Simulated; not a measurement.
# NiGeAs6, r2SCAN +U: a self-consistent calculation at fixed positions

Program: an electronic-structure code (development build), plane waves with its own PAW datasets. The cell is a known structure type with other elements put in, then strained and with its atoms displaced. It was generated, and needn't be a real material.

## Input

Lengths are in Å, energies in eV and positions fractional. Keys for the starting density, mixing and convergence are left out.

```yaml
crystal:
  lattice:
    - [2.985362, 5.215473, 0.036755]
    - [-3.085753, 5.273433, 0.050383]
    - [-3.064424, 1.821926, 5.372836]
  atoms:
    - { symbol: Ni, position: [0.464648, 0.003784, 0.491682] }
    - { symbol: Ge, position: [0.99416, 0.976265, 0.006553] }
    - { symbol: As, position: [0.41856, 0.575594, 0.249523] }
    - { symbol: As, position: [0.995562, 0.185345, 0.234245] }
    - { symbol: As, position: [0.790712, 0.771694, 0.273507] }
    - { symbol: As, position: [0.587829, 0.450529, 0.747987] }
    - { symbol: As, position: [0.009437, 0.781258, 0.763232] }
    - { symbol: As, position: [0.189918, 0.267564, 0.727098] }
kpoints:
  mp_grid: { grid: [4, 4, 4], shift: [0.0, 0.5, 0.0] }
magnetization:
  spin_polarized: false
scf:
  occupations: { method: fermi_dirac }
  lower_state_search: "off"
hamiltonian:
  pseudopotentials: { kind: paw }
  xc: r2scan
  hubbard:
    projectors: all-electron-ortho-atomic
    sites: [{ species: Ni, l: d, u_eff: 3.81 }]
basis:
  ecutwfc: 500
```

## Result

- Free energy: -39328.2272 eV per cell, -4916.0284 eV per atom (its zero depends on the PAW datasets)
- Energy extrapolated to zero smearing: -39328.1527 eV per cell
- Valence electrons: 122
- k-points at the start of the run: 32
- Spin: not polarised

Electrons near each atom are the smooth valence density's integral over a sphere (radii in Å: Ni 1.38, Ge 1.40, As 1.40). The spheres may overlap, only waves up to 11 Å⁻¹ are summed, and the values aren't ionic charges.

| Atom | Electrons |
|---|---|
| Ni 1 | 17.29 |
| Ge 2 | 13.74 |
| As 3 | 13.90 |
| As 4 | 13.83 |
| As 5 | 13.91 |
| As 6 | 13.88 |
| As 7 | 13.81 |
| As 8 | 13.78 |

Eigenvalues of the Hubbard occupation matrices (for one spin):

- Ni 1 3d: 0.76 0.80 0.97 0.97 0.97

Long-wave Fourier components of the smooth valence density, as its integral over the cell times exp(-iG·r), in electrons:

| h k l | d, Å | Re | Im |
|---|---|---|---|
| 0 0 1 | 5.351 | -5.74 | -1.35 |
| 0 1 1 | 5.049 | 7.05 | -5.68 |
| 1 0 0 | 4.963 | 7.46 | -2.58 |
| 1 1 0 | 4.960 | 5.43 | -1.27 |
| 1 1 1 | 4.423 | 19.0 | 2.38 |
| 0 1 0 | 4.397 | 12.1 | 3.91 |
| 1 0 -1 | 4.361 | 16.5 | 1.66 |
| 0 1 2 | 3.218 | 27.4 | 0.14 |
| 1 0 1 | 3.187 | 34.4 | 4.96 |
| 1 1 -1 | 3.162 | 36.7 | 6.45 |
| 1 2 1 | 3.054 | -2.98 | 5.66 |
| 1 -1 -1 | 3.035 | -8.56 | 4.09 |
| 2 1 0 | 3.005 | 1.86 | 10.2 |
| 1 1 2 | 2.759 | -16.1 | -3.41 |

This state isn't known to be the ground state.
